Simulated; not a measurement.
# LaTbO2, revPBE with spin-orbit coupling: a self-consistent calculation at fixed positions

Program: an electronic-structure code (development build), plane waves with its own PAW datasets. The cell is a known structure type with other elements put in, then strained and with its atoms displaced. It was generated, and needn't be a real material.

## Input

Lengths are in Å, energies in eV and positions fractional. Keys for the starting density, mixing and convergence are left out.

```yaml
crystal:
  lattice:
    - [3.401405, -0.024894, -0.018226]
    - [-1.722261, 3.03811, 0.069767]
    - [-0.017539, -1.894476, 6.022733]
  atoms:
    - { symbol: La, position: [0.480633, 0.958196, 0.498348] }
    - { symbol: Tb, position: [0.028717, 0.013444, 0.048886], spin: 6, spin_axis: [0.99996, -0.00732, -0.00536] }
    - { symbol: O, position: [0.216665, 0.429767, 0.647468] }
    - { symbol: O, position: [0.815647, 0.620052, 0.329151] }
kpoints:
  mp_grid: { grid: [6, 6, 3], shift: [0.0, 0.5, 0.0] }
magnetization:
  noncollinear: true
  spin_orbit: true
scf:
  occupations: { method: cold, width: 0.0633 }
hamiltonian:
  pseudopotentials: { kind: paw_fr }
  xc: revpbe
basis:
  ecutwfc: 420
```

## Result

- Free energy: -17364.5540 eV per cell, -4341.1385 eV per atom (its zero depends on the PAW datasets)
- Energy extrapolated to zero smearing: -17364.5535 eV per cell
- Valence electrons: 42
- k-points at the start of the run: 108
- Spin: spinor wavefunctions
- Total spin moment of the cell: about (1.9, 5.3, -1.5) μB

Electrons near each atom are the smooth valence density's integral over a sphere (radii in Å: La 1.40, Tb 1.40, O 0.95). The spheres may overlap, only waves up to 11 Å⁻¹ are summed, and the values aren't ionic charges. The spin moments are the program's own, under a smooth weight round each atom that overlaps its neighbours', so an atom can show some of a neighbour's spin and they needn't add up to the total.

| Atom | Electrons | Spin moment (x, y, z), μB |
|---|---|---|
| La 1 | 9.03 | 0.00, 0.00, 0.00 |
| Tb 2 | 16.86 | 1.83, 4.96, -1.41 |
| O 3 | 5.80 | 0.00, 0.00, 0.00 |
| O 4 | 5.84 | 0.01, 0.03, -0.01 |

Long-wave Fourier components of the smooth valence density, as its integral over the cell times exp(-iG·r), in electrons:

| h k l | d, Å | Re | Im |
|---|---|---|---|
| 0 0 1 | 6.059 | 1.14 | -5.50 |
| 0 0 2 | 3.030 | 10.2 | -7.36 |
| 0 1 -1 | 2.963 | 6.88 | 1.62 |
| 1 -1 0 | 2.957 | 9.76 | -0.33 |
| 1 0 0 | 2.914 | 9.76 | -2.81 |
| 0 1 0 | 2.904 | 7.79 | 1.23 |
| 1 -1 1 | 2.810 | 5.43 | -5.82 |
| 1 0 -1 | 2.794 | 6.19 | 3.22 |
| 1 -1 -1 | 2.527 | 17.9 | 1.56 |
| 1 0 1 | 2.485 | 16.5 | -4.36 |
| 0 1 -2 | 2.472 | 17.5 | 3.58 |
| 0 1 1 | 2.372 | 13.2 | -4.87 |
| 1 0 -2 | 2.277 | 11.1 | 2.25 |
| 1 -1 2 | 2.274 | 9.92 | -4.49 |

This state isn't known to be the ground state. An open f shell has many self-consistent states, and a run often ends in a higher one.
